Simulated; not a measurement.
# Au2InLu, PBE: a self-consistent calculation at fixed positions

Program: an electronic-structure code (development build), plane waves with its own PAW datasets. The cell is strained, with displaced atoms. It was generated, and needn't be a real material.

## Input

Lengths are in Å, energies in eV and positions fractional. Keys for the starting density, mixing and convergence are left out.

```yaml
crystal:
  lattice:
    - [0.028135, 3.497226, 3.476183]
    - [3.49602, 0.026745, 3.477573]
    - [3.47906, 3.481656, 0.043705]
  atoms:
    - { symbol: Au, position: [0.249514, 0.274928, 0.244535] }
    - { symbol: Au, position: [0.734109, 0.765452, 0.776559] }
    - { symbol: In, position: [0.009168, 0.976155, 0.983199] }
    - { symbol: Lu, position: [0.487502, 0.51476, 0.529916] }
kpoints:
  mp_grid: { grid: [5, 5, 5], shift: [0.5, 0.5, 0.5] }
magnetization:
  spin_polarized: false
scf:
  occupations: { method: fermi_dirac }
  lower_state_search: "off"
hamiltonian:
  pseudopotentials: { kind: paw }
  xc: pbe
basis:
  ecutwfc: 420
```

## Result

- Free energy: -46631.3802 eV per cell, -11657.8451 eV per atom (its zero depends on the PAW datasets)
- Energy extrapolated to zero smearing: -46631.3506 eV per cell
- Valence electrons: 76
- k-points at the start of the run: 63
- Spin: not polarised

Electrons near each atom are the smooth valence density's integral over a sphere (radii in Å: Au 1.40, In 1.40, Lu 1.40). The spheres may overlap, only waves up to 11 Å⁻¹ are summed, and the values aren't ionic charges.

| Atom | Electrons |
|---|---|
| Au 1 | 17.90 |
| Au 2 | 17.89 |
| In 3 | 11.49 |
| Lu 4 | 22.87 |

Long-wave Fourier components of the smooth valence density, as its integral over the cell times exp(-iG·r), in electrons:

| h k l | d, Å | Re | Im |
|---|---|---|---|
| 1 1 1 | 4.043 | -10.9 | 5.91 |
| 0 1 0 | 4.001 | -11.3 | 3.32 |
| 1 0 0 | 3.999 | -11.8 | -2.16 |
| 0 0 1 | 3.975 | -7.23 | 4.47 |
| 1 0 1 | 3.476 | 0.62 | -1.24 |
| 0 1 1 | 3.473 | 0.24 | 2.03 |
| 1 1 0 | 3.455 | 0.83 | 2.49 |
| 1 2 1 | 2.465 | 38.5 | -7.33 |
| 2 1 1 | 2.465 | 40.0 | -2.71 |
| 1 1 2 | 2.461 | 38.2 | -7.75 |
| 1 -1 0 | 2.453 | 39.4 | 4.65 |
| 0 1 -1 | 2.436 | 39.5 | 0.55 |
| 1 0 -1 | 2.434 | 38.7 | 5.10 |
| 2 1 2 | 2.106 | -6.49 | 5.12 |

This state isn't known to be the ground state.
